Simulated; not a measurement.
# Zr2Te6, PBE: a self-consistent calculation at fixed positions

Program: an electronic-structure code (development build), plane waves with its own PAW datasets. The cell is a known structure type with other elements put in, then strained and with its atoms displaced. It was generated, and needn't be a real material.

## Input

Lengths are in Å, energies in eV and positions fractional. Keys for the starting density, mixing and convergence are left out.

```yaml
crystal:
  lattice:
    - [3.517026, 5.971677, -0.085817]
    - [-3.312531, 5.853612, 0.019269]
    - [-0.096245, -0.035189, 6.098728]
  atoms:
    - { symbol: Zr, position: [0.953955, 0.00994, 0.985317] }
    - { symbol: Zr, position: [0.025283, 0.91749, 0.520596] }
    - { symbol: Te, position: [0.33175, 0.739784, 0.194506] }
    - { symbol: Te, position: [0.331533, 0.01571, 0.747563] }
    - { symbol: Te, position: [0.018761, 0.34996, 0.211458] }
    - { symbol: Te, position: [0.671137, 0.337349, 0.736719] }
    - { symbol: Te, position: [0.687492, 0.005844, 0.239505] }
    - { symbol: Te, position: [0.973089, 0.674682, 0.783266] }
kpoints:
  mp_grid: { grid: [3, 3, 3], shift: [0.0, 0.0, 0.5] }
magnetization:
  spin_polarized: false
scf:
  occupations: { method: fermi_dirac }
  lower_state_search: "off"
hamiltonian:
  pseudopotentials: { kind: paw }
  xc: pbe
basis:
  ecutwfc: 420
```

## Result

- Free energy: -50246.9168 eV per cell, -6280.8646 eV per atom (its zero depends on the PAW datasets)
- Energy extrapolated to zero smearing: -50246.8129 eV per cell
- Valence electrons: 120
- k-points at the start of the run: 14
- Spin: not polarised

Electrons near each atom are the smooth valence density's integral over a sphere (radii in Å: Zr 1.40, Te 1.40). The spheres may overlap, only waves up to 11 Å⁻¹ are summed, and the values aren't ionic charges.

| Atom | Electrons |
|---|---|
| Zr 1 | 10.72 |
| Zr 2 | 10.37 |
| Te 3 | 14.18 |
| Te 4 | 14.01 |
| Te 5 | 13.95 |
| Te 6 | 14.15 |
| Te 7 | 14.31 |
| Te 8 | 14.40 |

Long-wave Fourier components of the smooth valence density, as the integral over the cell of the density times exp(-iG·r), in electrons:

| h k l | d, Å | Re | Im |
|---|---|---|---|
| 0 0 1 | 6.096 | 10.5 | 3.11 |
| 1 0 0 | 6.000 | 20.9 | 2.85 |
| 1 1 0 | 5.910 | 14.5 | 1.53 |
| 0 1 0 | 5.824 | 23.0 | 5.38 |
| 1 0 -1 | 4.347 | 5.71 | -0.25 |
| 1 1 -1 | 4.266 | 1.26 | -3.59 |
| 0 1 1 | 4.256 | 1.06 | -2.11 |
| 1 1 1 | 4.221 | -2.15 | -0.21 |
| 1 0 1 | 4.208 | 1.20 | 0.54 |
| 0 1 -1 | 4.167 | -2.59 | 2.62 |
| 2 1 0 | 3.464 | -28.2 | 11.1 |
| 1 -1 0 | 3.412 | -18.8 | -6.16 |
| 1 2 0 | 3.362 | -7.42 | 10.2 |
| 0 0 2 | 3.048 | -41.0 | -10.2 |

This state isn't known to be the ground state.
